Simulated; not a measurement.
# Rh6B2Gd2, PBE: a self-consistent calculation at fixed positions

Program: an electronic-structure code (development build), plane waves with its own PAW datasets. The cell is strained, with displaced atoms. It was generated, and needn't be a real material.

## Input

Lengths are in Å, energies in eV and positions fractional. Keys for the starting density, mixing and convergence are left out.

```yaml
crystal:
  lattice:
    - [8.323602, 0.001081, 0.031812]
    - [0.000541, 4.207426, 0.023618]
    - [0.015906, 0.023618, 4.191432]
  atoms:
    - { symbol: Rh, position: [0.035074, 0.493846, 0.524969] }
    - { symbol: Rh, position: [0.494364, 0.469115, 0.525797] }
    - { symbol: Rh, position: [0.231822, 0.005542, 0.497702] }
    - { symbol: Rh, position: [0.747518, 0.988108, 0.538402] }
    - { symbol: Rh, position: [0.250469, 0.473334, 0.014741] }
    - { symbol: Rh, position: [0.737055, 0.56485, 0.042864] }
    - { symbol: B, position: [0.264946, 0.459532, 0.514721] }
    - { symbol: B, position: [0.757822, 0.481913, 0.485543] }
    - { symbol: Gd, position: [0.015344, 0.019184, 0.980472] }
    - { symbol: Gd, position: [0.492551, 0.964677, 0.02593] }
kpoints:
  mp_grid: { grid: [2, 4, 4], shift: [0.5, 0.5, 0.0] }
magnetization:
  spin_polarized: true
scf:
  occupations: { method: fermi_dirac, width: 0.0807 }
hamiltonian:
  pseudopotentials: { kind: paw }
  xc: pbe
basis:
  ecutwfc: 420
```

## Result

- Free energy: -57399.0503 eV per cell, -5739.9050 eV per atom (its zero depends on the PAW datasets)
- Energy extrapolated to zero smearing: -57398.9641 eV per cell
- Valence electrons: 144
- k-points at the start of the run: 16
- Spin: collinear
- Total spin moment of the cell: about 0.1 μB

Electrons near each atom are the smooth valence density's integral over a sphere (radii in Å: Rh 1.40, B 1.15, Gd 1.40). The spheres may overlap, only waves up to 11 Å⁻¹ are summed, and the values aren't ionic charges. The spin moments are the program's own, from other spheres that don't overlap.

| Atom | Electrons | Spin moment, μB |
|---|---|---|
| Rh 1 | 16.63 | 0.00 |
| Rh 2 | 16.57 | 0.00 |
| Rh 3 | 16.67 | 0.01 |
| Rh 4 | 16.43 | 0.00 |
| Rh 5 | 16.59 | 0.01 |
| Rh 6 | 16.54 | 0.00 |
| B 7 | 3.91 | 0.00 |
| B 8 | 3.31 | 0.00 |
| Gd 9 | 15.96 | -6.89 |
| Gd 10 | 15.92 | 6.88 |

Long-wave Fourier components of the smooth valence density, as its integral over the cell times exp(-iG·r), in electrons:

| h k l | d, Å | Re | Im |
|---|---|---|---|
| 1 0 0 | 8.323 | -0.33 | -6.36 |
| 0 1 0 | 4.207 | -2.99 | 1.06 |
| 0 0 1 | 4.191 | -4.24 | 1.89 |
| 2 0 0 | 4.162 | -5.17 | -11.0 |
| 1 1 0 | 3.755 | -6.37 | -0.33 |
| 1 0 1 | 3.755 | -1.95 | 4.87 |
| 1 -1 0 | 3.755 | 11.5 | 5.05 |
| 1 0 -1 | 3.732 | -1.78 | -2.30 |
| 0 1 1 | 2.986 | 4.46 | 8.20 |
| 2 0 1 | 2.964 | 3.40 | 7.67 |
| 2 1 0 | 2.959 | 2.05 | -2.49 |
| 2 -1 0 | 2.958 | 1.58 | 4.81 |
| 0 1 -1 | 2.953 | 0.98 | 3.58 |
| 2 0 -1 | 2.942 | 2.21 | -0.78 |

This state isn't known to be the ground state.
